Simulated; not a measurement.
# Ru4Se8, LDA: a self-consistent calculation at fixed positions

Program: an electronic-structure code (development build), plane waves with its own PAW datasets. The cell matches entry 9014395 of the Crystallography Open Database, at 1.025 times its volume per atom.

## Input

Lengths are in Å, energies in eV and positions fractional. Keys for the starting density, mixing and convergence are left out.

```yaml
crystal:
  lattice:
    - [5.98185114, 0.0, 0.0]
    - [0.0, 5.98185114, 0.0]
    - [0.0, 0.0, 5.98185114]
  atoms:
    - { symbol: Ru, position: [0.0, 0.0, 0.0] }
    - { symbol: Ru, position: [0.5, 0.0, 0.5] }
    - { symbol: Ru, position: [0.5, 0.5, 0.0] }
    - { symbol: Ru, position: [0.0, 0.5, 0.5] }
    - { symbol: Se, position: [0.38065, 0.38065, 0.38065] }
    - { symbol: Se, position: [0.11935, 0.61935, 0.88065] }
    - { symbol: Se, position: [0.88065, 0.11935, 0.61935] }
    - { symbol: Se, position: [0.61935, 0.88065, 0.11935] }
    - { symbol: Se, position: [0.61935, 0.61935, 0.61935] }
    - { symbol: Se, position: [0.88065, 0.38065, 0.11935] }
    - { symbol: Se, position: [0.11935, 0.88065, 0.38065] }
    - { symbol: Se, position: [0.38065, 0.11935, 0.88065] }
kpoints:
  mp_grid: { grid: [3, 3, 3], shift: [0.0, 0.0, 0.0] }
magnetization:
  spin_polarized: false
scf:
  occupations: { method: fermi_dirac, width: 0.0675 }
hamiltonian:
  pseudopotentials: { kind: paw }
  xc: lda
basis:
  ecutwfc: 420
```

## Result

- Free energy: -66105.0673 eV per cell, -5508.7556 eV per atom (its zero depends on the PAW datasets)
- Energy extrapolated to zero smearing: -66105.0631 eV per cell
- Valence electrons: 192
- k-points at the start of the run: 4
- Spin: not polarised

Electrons near each atom are the smooth valence density's integral over a sphere (radii in Å: Ru 1.40, Se 1.40). The spheres may overlap, only waves up to 11 Å⁻¹ are summed, and the values aren't ionic charges.

| Atom | Electrons |
|---|---|
| Ru 1 | 15.38 |
| Ru 2 | 15.38 |
| Ru 3 | 15.38 |
| Ru 4 | 15.38 |
| Se 5 | 15.18 |
| Se 6 | 15.18 |
| Se 7 | 15.18 |
| Se 8 | 15.18 |
| Se 9 | 15.18 |
| Se 10 | 15.18 |
| Se 11 | 15.18 |
| Se 12 | 15.18 |

Long-wave Fourier components of the smooth valence density, as its integral over the cell times exp(-iG·r), in electrons:

| h k l | d, Å | Re | Im |
|---|---|---|---|
| 1 1 1 | 3.454 | 6.58 | 0.00 |
| 1 1 -1 | 3.454 | 6.58 | 0.00 |
| 1 -1 1 | 3.454 | 6.58 | 0.00 |
| 1 -1 -1 | 3.454 | 6.58 | 0.00 |
| 0 0 2 | 2.991 | 44.7 | 0.00 |
| 0 2 0 | 2.991 | 44.7 | 0.00 |
| 2 0 0 | 2.991 | 44.7 | 0.00 |
| 0 2 1 | 2.675 | 54.3 | 0.00 |
| 0 2 -1 | 2.675 | -54.3 | 0.00 |
| 1 0 2 | 2.675 | 54.3 | 0.00 |
| 1 0 -2 | 2.675 | -54.3 | 0.00 |
| 2 1 0 | 2.675 | 54.3 | 0.00 |
| 2 -1 0 | 2.675 | -54.3 | 0.00 |
| 1 1 2 | 2.442 | -37.2 | 0.00 |

This state isn't known to be the ground state.
